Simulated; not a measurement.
# Ni4Na8O8, PBE +U: a self-consistent calculation at fixed positions

Program: an electronic-structure code (development build), plane waves with its own PAW datasets. The cell matches entry 1528248 of the Crystallography Open Database, at 1.014 times its volume per atom.

## Input

Lengths are in Å, energies in eV and positions fractional. Keys for the starting density, mixing and convergence are left out.

```yaml
crystal:
  lattice:
    - [2.83321239, 0.0, 0.0]
    - [0.0, 10.1875084, 0.0]
    - [0.0, 0.0, -8.31879384]
  atoms:
    - { symbol: Ni, position: [0.0, 0.1219, 0.0] }
    - { symbol: Ni, position: [0.5, 0.6219, 0.0] }
    - { symbol: Ni, position: [0.0, 0.8781, 0.5] }
    - { symbol: Ni, position: [0.5, 0.3781, 0.5] }
    - { symbol: Na, position: [0.0, 0.3944, 0.1526] }
    - { symbol: Na, position: [0.5, 0.8944, 0.1526] }
    - { symbol: Na, position: [0.0, 0.6056, 0.6526] }
    - { symbol: Na, position: [0.5, 0.1056, 0.6526] }
    - { symbol: Na, position: [0.0, 0.1479, 0.3306] }
    - { symbol: Na, position: [0.5, 0.6479, 0.3306] }
    - { symbol: Na, position: [0.0, 0.8521, 0.8306] }
    - { symbol: Na, position: [0.5, 0.3521, 0.8306] }
    - { symbol: O, position: [0.0, 0.4799, 0.4099] }
    - { symbol: O, position: [0.5, 0.9799, 0.4099] }
    - { symbol: O, position: [0.0, 0.5201, 0.9099] }
    - { symbol: O, position: [0.5, 0.0201, 0.9099] }
    - { symbol: O, position: [0.0, 0.2795, 0.5922] }
    - { symbol: O, position: [0.5, 0.7795, 0.5922] }
    - { symbol: O, position: [0.0, 0.7205, 0.0922] }
    - { symbol: O, position: [0.5, 0.2205, 0.0922] }
kpoints:
  mp_grid: { grid: [6, 2, 2], shift: [0.0, 0.0, 0.5] }
magnetization:
  spin_polarized: true
scf:
  occupations: { method: fermi_dirac }
hamiltonian:
  pseudopotentials: { kind: paw }
  xc: pbe
  hubbard:
    projectors: all-electron-ortho-atomic
    sites: [{ species: Ni, l: d, u_eff: 1.22 }]
basis:
  ecutwfc: 420
```

## Result

- Free energy: -39791.7765 eV per cell, -1989.5888 eV per atom (its zero depends on the PAW datasets)
- Energy extrapolated to zero smearing: -39791.7746 eV per cell
- Valence electrons: 192
- k-points at the start of the run: 8
- Spin: collinear, with every site's spin moment under 0.01 μB

Electrons near each atom are the smooth valence density's integral over a sphere (radii in Å: Ni 1.38, Na 1.40, O 0.95). The spheres may overlap, only waves up to 11 Å⁻¹ are summed, and the values aren't ionic charges.

| Atom | Electrons |
|---|---|
| Ni 1 | 18.39 |
| Ni 2 | 18.39 |
| Ni 3 | 18.39 |
| Ni 4 | 18.39 |
| Na 5 | 8.48 |
| Na 6 | 8.48 |
| Na 7 | 8.48 |
| Na 8 | 8.48 |
| Na 9 | 8.43 |
| Na 10 | 8.43 |
| Na 11 | 8.43 |
| Na 12 | 8.43 |
| O 13 | 5.66 |
| O 14 | 5.66 |
| O 15 | 5.66 |
| O 16 | 5.66 |
| O 17 | 5.66 |
| O 18 | 5.66 |
| O 19 | 5.66 |
| O 20 | 5.66 |

Long-wave Fourier components of the smooth valence density, as its integral over the cell times exp(-iG·r), in electrons:

| h k l | d, Å | Re | Im |
|---|---|---|---|
| 0 2 0 | 5.094 | 2.01 | 0.00 |
| 0 2 1 | 4.344 | -2.75 | -41.9 |
| 0 2 -1 | 4.344 | 2.75 | -41.9 |
| 0 0 2 | 4.159 | 52.6 | -2.97 |
| 0 2 2 | 3.222 | 4.75 | 19.8 |
| 0 2 -2 | 3.222 | 4.75 | -19.8 |
| 1 1 0 | 2.730 | 12.5 | 0.00 |
| 1 -1 0 | 2.730 | 12.5 | 0.00 |
| 1 1 1 | 2.594 | -22.4 | -19.1 |
| 1 1 -1 | 2.594 | 22.4 | -19.1 |
| 1 -1 1 | 2.594 | 22.4 | 19.1 |
| 1 -1 -1 | 2.594 | -22.4 | 19.1 |
| 0 4 0 | 2.547 | -66.4 | 0.00 |
| 0 2 3 | 2.435 | 5.74 | -92.1 |

This state isn't known to be the ground state.
